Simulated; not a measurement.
# Nb3O12K4, PBE: a self-consistent calculation at fixed positions

Program: an electronic-structure code (development build), plane waves with its own PAW datasets. The cell is a crystal's, with a point defect. It was generated, and needn't be a real material.

## Input

Lengths are in Å, energies in eV and positions fractional. Keys for the starting density, mixing and convergence are left out.

```yaml
crystal:
  lattice:
    - [3.98966039, 3.98966039, 0.0]
    - [-3.98966039, 3.98966039, 0.0]
    - [0.0, 0.0, 7.97932078]
  atoms:
    - { symbol: Nb, position: [0.0, 0.0, 0.5] }
    - { symbol: Nb, position: [0.5, 0.5, 0.0] }
    - { symbol: Nb, position: [0.5, 0.5, 0.5] }
    - { symbol: O, position: [0.25, 0.75, 0.0], spin: 0.6667 }
    - { symbol: O, position: [0.25, 0.75, 0.5] }
    - { symbol: O, position: [0.75, 0.25, 0.0], spin: 0.6667 }
    - { symbol: O, position: [0.75, 0.25, 0.5] }
    - { symbol: O, position: [0.25, 0.25, 0.0], spin: 0.6667 }
    - { symbol: O, position: [0.25, 0.25, 0.5] }
    - { symbol: O, position: [0.75, 0.75, 0.0], spin: 0.6667 }
    - { symbol: O, position: [0.75, 0.75, 0.5] }
    - { symbol: O, position: [0.0, 0.0, 0.25], spin: 0.6667 }
    - { symbol: O, position: [0.0, 0.0, 0.75], spin: 0.6667 }
    - { symbol: O, position: [0.5, 0.5, 0.25] }
    - { symbol: O, position: [0.5, 0.5, 0.75] }
    - { symbol: K, position: [0.5, 0.0, 0.25] }
    - { symbol: K, position: [0.5, 0.0, 0.75] }
    - { symbol: K, position: [0.0, 0.5, 0.25] }
    - { symbol: K, position: [0.0, 0.5, 0.75] }
kpoints:
  mp_grid: { grid: [3, 3, 3], shift: [0.5, 0.5, 0.5] }
magnetization:
  spin_polarized: true
scf:
  occupations: { method: fermi_dirac }
hamiltonian:
  pseudopotentials: { kind: paw }
  xc: pbe
basis:
  ecutwfc: 420
total_charge: -1
```

## Result

- Free energy: -26613.8746 eV per cell, -1400.7302 eV per atom (its zero depends on the PAW datasets)
- Energy extrapolated to zero smearing: -26613.7546 eV per cell
- Valence electrons: 148
- k-points at the start of the run: 6
- Spin: collinear
- Total spin moment of the cell: about 3.9 μB

Electrons near each atom are the smooth valence density's integral over a sphere (radii in Å: Nb 1.40, O 0.95, K 1.40). The spheres may overlap, only waves up to 11 Å⁻¹ are summed, and the values aren't ionic charges. The spin moments are the program's own, from other spheres that don't overlap.

| Atom | Electrons | Spin moment, μB |
|---|---|---|
| Nb 1 | 12.05 | -0.03 |
| Nb 2 | 12.09 | -0.07 |
| Nb 3 | 12.02 | -0.02 |
| O 4 | 5.48 | 0.62 |
| O 5 | 5.76 | 0.04 |
| O 6 | 5.48 | 0.62 |
| O 7 | 5.76 | 0.04 |
| O 8 | 5.48 | 0.62 |
| O 9 | 5.76 | 0.04 |
| O 10 | 5.48 | 0.62 |
| O 11 | 5.76 | 0.04 |
| O 12 | 5.50 | 0.50 |
| O 13 | 5.50 | 0.50 |
| O 14 | 5.76 | 0.07 |
| O 15 | 5.76 | 0.07 |
| K 16 | 7.94 | 0.00 |
| K 17 | 7.94 | 0.00 |
| K 18 | 7.94 | 0.00 |
| K 19 | 7.94 | 0.00 |

Long-wave Fourier components of the smooth valence density, as its integral over the cell times exp(-iG·r), in electrons:

| h k l | d, Å | Re | Im |
|---|---|---|---|
| 0 0 1 | 7.979 | -11.4 | 0.00 |
| 0 1 0 | 5.642 | -10.2 | 0.00 |
| 1 0 0 | 5.642 | -10.2 | 0.00 |
| 0 1 1 | 4.607 | -9.29 | 0.00 |
| 0 1 -1 | 4.607 | -9.29 | 0.00 |
| 1 0 1 | 4.607 | -9.29 | 0.00 |
| 1 0 -1 | 4.607 | -9.29 | 0.00 |
| 1 1 0 | 3.990 | 21.1 | 0.00 |
| 1 -1 0 | 3.990 | 21.1 | 0.00 |
| 0 0 2 | 3.990 | 20.9 | 0.00 |
| 1 1 1 | 3.568 | -7.73 | 0.00 |
| 1 1 -1 | 3.568 | -7.73 | 0.00 |
| 1 -1 1 | 3.568 | -7.73 | 0.00 |
| 1 -1 -1 | 3.568 | -7.73 | 0.00 |

This state isn't known to be the ground state.
